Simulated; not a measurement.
# BeF6Rb2K, PBE: a self-consistent calculation at fixed positions

Program: an electronic-structure code (development build), plane waves with its own PAW datasets. The cell is a known structure type with other elements put in, then strained and with its atoms displaced. It was generated, and needn't be a real material.

## Input

Lengths are in Å, energies in eV and positions fractional. Keys for the starting density, mixing and convergence are left out.

```yaml
crystal:
  lattice:
    - [-0.045788, 4.15472, 4.202251]
    - [4.446338, -0.052832, 4.209295]
    - [4.573818, 4.289243, -0.180312]
  atoms:
    - { symbol: Be, position: [0.975883, 0.971657, 0.993973] }
    - { symbol: F, position: [0.806742, 0.19242, 0.212019] }
    - { symbol: F, position: [0.194359, 0.79162, 0.237539] }
    - { symbol: F, position: [0.225914, 0.717737, 0.838117] }
    - { symbol: F, position: [0.769547, 0.196647, 0.765875] }
    - { symbol: F, position: [0.226053, 0.20633, 0.782853] }
    - { symbol: F, position: [0.739465, 0.801824, 0.202861] }
    - { symbol: Rb, position: [0.273246, 0.242889, 0.246366] }
    - { symbol: Rb, position: [0.712191, 0.76632, 0.775595] }
    - { symbol: K, position: [0.514134, 0.466249, 0.51808] }
kpoints:
  mp_grid: { grid: [4, 4, 4], shift: [0.5, 0.0, 0.0] }
magnetization:
  spin_polarized: false
scf:
  occupations: { method: fermi_dirac }
  lower_state_search: "off"
hamiltonian:
  pseudopotentials: { kind: paw }
  xc: pbe
basis:
  ecutwfc: 420
```

## Result

- Free energy: -13023.0478 eV per cell, -1302.3048 eV per atom (its zero depends on the PAW datasets)
- Energy extrapolated to zero smearing: -13022.9007 eV per cell
- Valence electrons: 71
- k-points at the start of the run: 32
- Spin: not polarised

Electrons near each atom are the smooth valence density's integral over a sphere (radii in Å: Be 1.31, F 0.96, Rb 1.40, K 1.40). The spheres may overlap, only waves up to 11 Å⁻¹ are summed, and the values aren't ionic charges.

| Atom | Electrons |
|---|---|
| Be 1 | 2.20 |
| F 2 | 6.60 |
| F 3 | 6.59 |
| F 4 | 6.66 |
| F 5 | 6.70 |
| F 6 | 6.61 |
| F 7 | 6.68 |
| Rb 8 | 7.46 |
| Rb 9 | 7.46 |
| K 10 | 8.05 |

Long-wave Fourier components of the smooth valence density, as its integral over the cell times exp(-iG·r), in electrons:

| h k l | d, Å | Re | Im |
|---|---|---|---|
| 0 0 1 | 5.198 | 4.65 | 0.15 |
| 0 1 0 | 5.006 | 3.78 | -0.99 |
| 1 0 0 | 4.982 | -1.62 | 0.73 |
| 1 1 1 | 4.916 | -1.36 | 0.60 |
| 0 1 1 | 4.530 | 9.55 | 1.21 |
| 1 1 0 | 4.290 | 8.34 | 4.02 |
| 1 0 1 | 4.245 | 7.86 | -3.41 |
| 1 0 -1 | 3.177 | 5.59 | 1.36 |
| 1 1 2 | 3.124 | 5.15 | 0.33 |
| 0 1 -1 | 3.085 | 3.75 | 6.79 |
| 1 -1 0 | 3.071 | 4.97 | 3.77 |
| 1 2 1 | 3.057 | 4.06 | -1.65 |
| 2 1 1 | 2.954 | 3.44 | -6.28 |
| 0 1 2 | 2.757 | -13.5 | 0.81 |

This state isn't known to be the ground state.
